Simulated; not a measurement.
# Sr2RuN4, r2SCAN +U: a self-consistent calculation at fixed positions

Program: an electronic-structure code (development build), plane waves with its own PAW datasets. The cell is a known structure type with other elements put in, at an estimated volume. It was generated, and needn't be a real material.

## Input

Lengths are in Å, energies in eV and positions fractional. Keys for the starting density, mixing and convergence are left out.

```yaml
crystal:
  lattice:
    - [0.0, 3.873905, 0.0]
    - [3.873905, 0.0, 0.0]
    - [1.936953, 1.936953, -6.38042]
  atoms:
    - { symbol: Sr, position: [0.1468, 0.1468, 0.7064] }
    - { symbol: Sr, position: [0.8532, 0.8532, 0.2936] }
    - { symbol: Ru, position: [0.5, 0.5, 0.0] }
    - { symbol: "N", position: [0.5, 0.0, 0.0] }
    - { symbol: "N", position: [0.0, 0.5, 0.0] }
    - { symbol: "N", position: [0.3389, 0.3389, 0.3222] }
    - { symbol: "N", position: [0.6611, 0.6611, 0.6778] }
kpoints:
  mp_grid: { grid: [5, 5, 3], shift: [0.0, 0.0, 0.5] }
magnetization:
  spin_polarized: true
scf:
  occupations: { method: gaussian, width: 0.0136 }
hamiltonian:
  pseudopotentials: { kind: paw }
  xc: r2scan
  hubbard:
    projectors: all-electron-ortho-atomic
    sites: [{ species: Ru, l: d, u: 4.07, j: 0.75 }]
    double_counting: amf
basis:
  ecutwfc: 500
```

## Result

- Free energy: -14540.6537 eV per cell, -2077.2362 eV per atom (its zero depends on the PAW datasets)
- Energy extrapolated to zero smearing: -14540.6536 eV per cell
- Valence electrons: 56
- k-points at the start of the run: 38 (the crystal's symmetry wasn't imposed)
- Spin: collinear
- Total spin moment of the cell: about 3.1 μB

Electrons near each atom are the smooth valence density's integral over a sphere (radii in Å: Sr 1.40, Ru 1.40, N 1.02). The spheres may overlap, only waves up to 11 Å⁻¹ are summed, and the values aren't ionic charges. The spin moments are the program's own, from other spheres that don't overlap.

| Atom | Electrons | Spin moment, μB |
|---|---|---|
| Sr 1 | 8.16 | 0.01 |
| Sr 2 | 8.16 | 0.01 |
| Ru 3 | 16.10 | 0.34 |
| N 4 | 4.94 | 0.29 |
| N 5 | 4.93 | 0.29 |
| N 6 | 4.70 | 0.79 |
| N 7 | 4.70 | 0.79 |

Eigenvalues of the Hubbard occupation matrices (spin up; spin down):

- Ru 3 4d: 0.49 0.50 0.72 0.84 0.84; 0.52 0.58 0.63 0.64 0.65

Long-wave Fourier components of the smooth valence density, as its integral over the cell times exp(-iG·r), in electrons:

| h k l | d, Å | Re | Im |
|---|---|---|---|
| 0 0 1 | 6.380 | 14.8 | 0.00 |
| 0 1 1 | 3.707 | -8.28 | 0.00 |
| 1 0 1 | 3.707 | -8.28 | 0.00 |
| 0 1 0 | 3.707 | -8.28 | 0.00 |
| 1 0 0 | 3.707 | -8.28 | 0.00 |
| 0 0 2 | 3.190 | 4.12 | 0.00 |
| 0 1 2 | 2.864 | -10.6 | 0.00 |
| 1 0 2 | 2.864 | -10.6 | 0.00 |
| 0 1 -1 | 2.864 | -10.6 | 0.00 |
| 1 0 -1 | 2.864 | -10.6 | 0.00 |
| 1 -1 0 | 2.739 | 17.0 | 0.00 |
| 1 1 1 | 2.739 | 17.0 | 0.00 |
| 1 1 2 | 2.517 | -2.43 | 0.00 |
| 1 -1 1 | 2.517 | -2.44 | 0.00 |

This state isn't known to be the ground state.
